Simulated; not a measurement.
# V4GaSe8, PBE: a self-consistent calculation at fixed positions

Program: an electronic-structure code (development build), plane waves with its own PAW datasets. The cell is a known structure type with other elements put in, then strained and with its atoms displaced. It was generated, and needn't be a real material.

## Input

Lengths are in Å, energies in eV and positions fractional. Keys for the starting density, mixing and convergence are left out.

```yaml
crystal:
  lattice:
    - [0.001363, 5.055864, 5.055991]
    - [5.05345, 0.003739, 5.053615]
    - [5.054618, 5.054657, 0.002571]
  atoms:
    - { symbol: V, position: [0.601436, 0.613361, 0.638535] }
    - { symbol: V, position: [0.196222, 0.593156, 0.629873] }
    - { symbol: V, position: [0.60986, 0.609797, 0.190188] }
    - { symbol: V, position: [0.584944, 0.206732, 0.556774] }
    - { symbol: Ga, position: [0.014848, 0.988913, 0.984092] }
    - { symbol: Se, position: [0.363481, 0.384951, 0.337728] }
    - { symbol: Se, position: [0.884251, 0.36577, 0.401093] }
    - { symbol: Se, position: [0.396068, 0.328251, 0.903016] }
    - { symbol: Se, position: [0.375578, 0.840635, 0.402852] }
    - { symbol: Se, position: [0.85716, 0.872447, 0.910681] }
    - { symbol: Se, position: [0.401271, 0.875054, 0.883073] }
    - { symbol: Se, position: [0.926904, 0.828605, 0.402029] }
    - { symbol: Se, position: [0.861734, 0.419425, 0.880001] }
kpoints:
  mp_grid: { grid: [3, 3, 3], shift: [0.0, 0.0, 0.0] }
magnetization:
  spin_polarized: false
scf:
  occupations: { method: fermi_dirac }
  lower_state_search: "off"
hamiltonian:
  pseudopotentials: { kind: paw }
  xc: pbe
basis:
  ecutwfc: 420
```

## Result

- Free energy: -59191.4502 eV per cell, -4553.1885 eV per atom (its zero depends on the PAW datasets)
- Energy extrapolated to zero smearing: -59191.2785 eV per cell
- Valence electrons: 193
- k-points at the start of the run: 14
- Spin: not polarised

Electrons near each atom are the smooth valence density's integral over a sphere (radii in Å: V 1.40, Ga 1.40, Se 1.40). The spheres may overlap, only waves up to 11 Å⁻¹ are summed, and the values aren't ionic charges.

| Atom | Electrons |
|---|---|
| V 1 | 12.28 |
| V 2 | 12.50 |
| V 3 | 12.51 |
| V 4 | 12.30 |
| Ga 5 | 12.64 |
| Se 6 | 15.20 |
| Se 7 | 15.13 |
| Se 8 | 15.11 |
| Se 9 | 15.50 |
| Se 10 | 15.33 |
| Se 11 | 15.21 |
| Se 12 | 15.09 |
| Se 13 | 15.14 |

Long-wave Fourier components of the smooth valence density, as its integral over the cell times exp(-iG·r), in electrons:

| h k l | d, Å | Re | Im |
|---|---|---|---|
| 1 1 1 | 5.838 | -10.2 | -11.7 |
| 1 0 0 | 5.836 | -13.2 | 7.98 |
| 0 0 1 | 5.834 | -7.71 | 9.62 |
| 0 1 0 | 5.832 | -17.2 | 16.0 |
| 1 1 0 | 5.053 | 15.4 | -0.01 |
| 1 0 1 | 5.053 | 9.50 | 2.78 |
| 0 1 1 | 5.053 | 19.3 | 1.71 |
| 2 1 1 | 3.575 | 11.4 | 0.13 |
| 1 1 2 | 3.574 | 10.8 | 2.35 |
| 1 2 1 | 3.573 | 11.6 | 2.99 |
| 1 0 -1 | 3.573 | 10.4 | 4.81 |
| 1 -1 0 | 3.572 | 12.0 | -9.20 |
| 0 1 -1 | 3.572 | 17.1 | -3.52 |
| 2 1 2 | 3.049 | 2.24 | -12.2 |

This state isn't known to be the ground state.
